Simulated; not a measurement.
# NH3, r2SCAN: a self-consistent calculation at fixed positions

Program: an electronic-structure code (development build), plane waves with its own PAW datasets. The system is an isolated atom, molecule or cluster in a periodic box.

## Input

Lengths are in Å, energies in eV and positions fractional. Keys for the starting density, mixing and convergence are left out.

```yaml
crystal:
  lattice:
    - [9.242045, 0.0, 0.0]
    - [0.0, 9.520353, 0.0]
    - [0.0, 0.0, 8.909992]
  atoms:
    - { symbol: "N", position: [0.460450997, 0.486011978, 0.537813271] }
    - { symbol: H, position: [0.430169783, 0.582405373, 0.497000542] }
    - { symbol: H, position: [0.449141224, 0.417594627, 0.446201114] }
    - { symbol: H, position: [0.569830217, 0.497061865, 0.553798886] }
kpoints:
  mp_grid: { grid: [1, 1, 1], shift: [0.0, 0.0, 0.0] }
magnetization:
  spin_polarized: false
scf:
  occupations: { method: cold, width: 0.0284 }
  lower_state_search: "off"
hamiltonian:
  pseudopotentials: { kind: paw }
  xc: r2scan
basis:
  ecutwfc: 500
```

## Result

- Free energy: -433.6209 eV per cell, -108.4052 eV per atom (its zero depends on the PAW datasets)
- Energy extrapolated to zero smearing: -433.6209 eV per cell
- Valence electrons: 8
- k-points at the start of the run: 1
- Spin: not polarised

Electrons near each atom are the smooth valence density's integral over a sphere (radii in Å: N 1.02, H 0.66). The spheres may overlap, only waves up to 11 Å⁻¹ are summed, and the values aren't ionic charges.

| Atom | Electrons |
|---|---|
| N 1 | 5.40 |
| H 2 | 0.95 |
| H 3 | 0.91 |
| H 4 | 0.95 |

Long-wave Fourier components of the smooth valence density, as its integral over the cell times exp(-iG·r), in electrons:

| h k l | d, Å | Re | Im |
|---|---|---|---|
| 0 1 0 | 9.520 | -7.43 | -0.50 |
| 1 0 0 | 9.242 | -7.27 | -1.57 |
| 0 0 1 | 8.910 | -7.32 | 1.27 |
| 1 1 0 | 6.631 | 6.68 | 1.90 |
| 1 -1 0 | 6.631 | 6.85 | 0.96 |
| 0 1 1 | 6.505 | 6.84 | -0.80 |
| 0 1 -1 | 6.505 | 6.78 | 1.66 |
| 1 0 1 | 6.415 | 6.84 | 0.30 |
| 1 0 -1 | 6.415 | 6.49 | 2.59 |
| 1 1 1 | 5.320 | -6.34 | -0.61 |
| 1 1 -1 | 5.320 | -5.94 | -2.83 |
| 1 -1 1 | 5.320 | -6.42 | 0.21 |
| 1 -1 -1 | 5.320 | -6.14 | -2.02 |
| 0 2 0 | 4.760 | 5.99 | 0.85 |

This state isn't known to be the ground state.
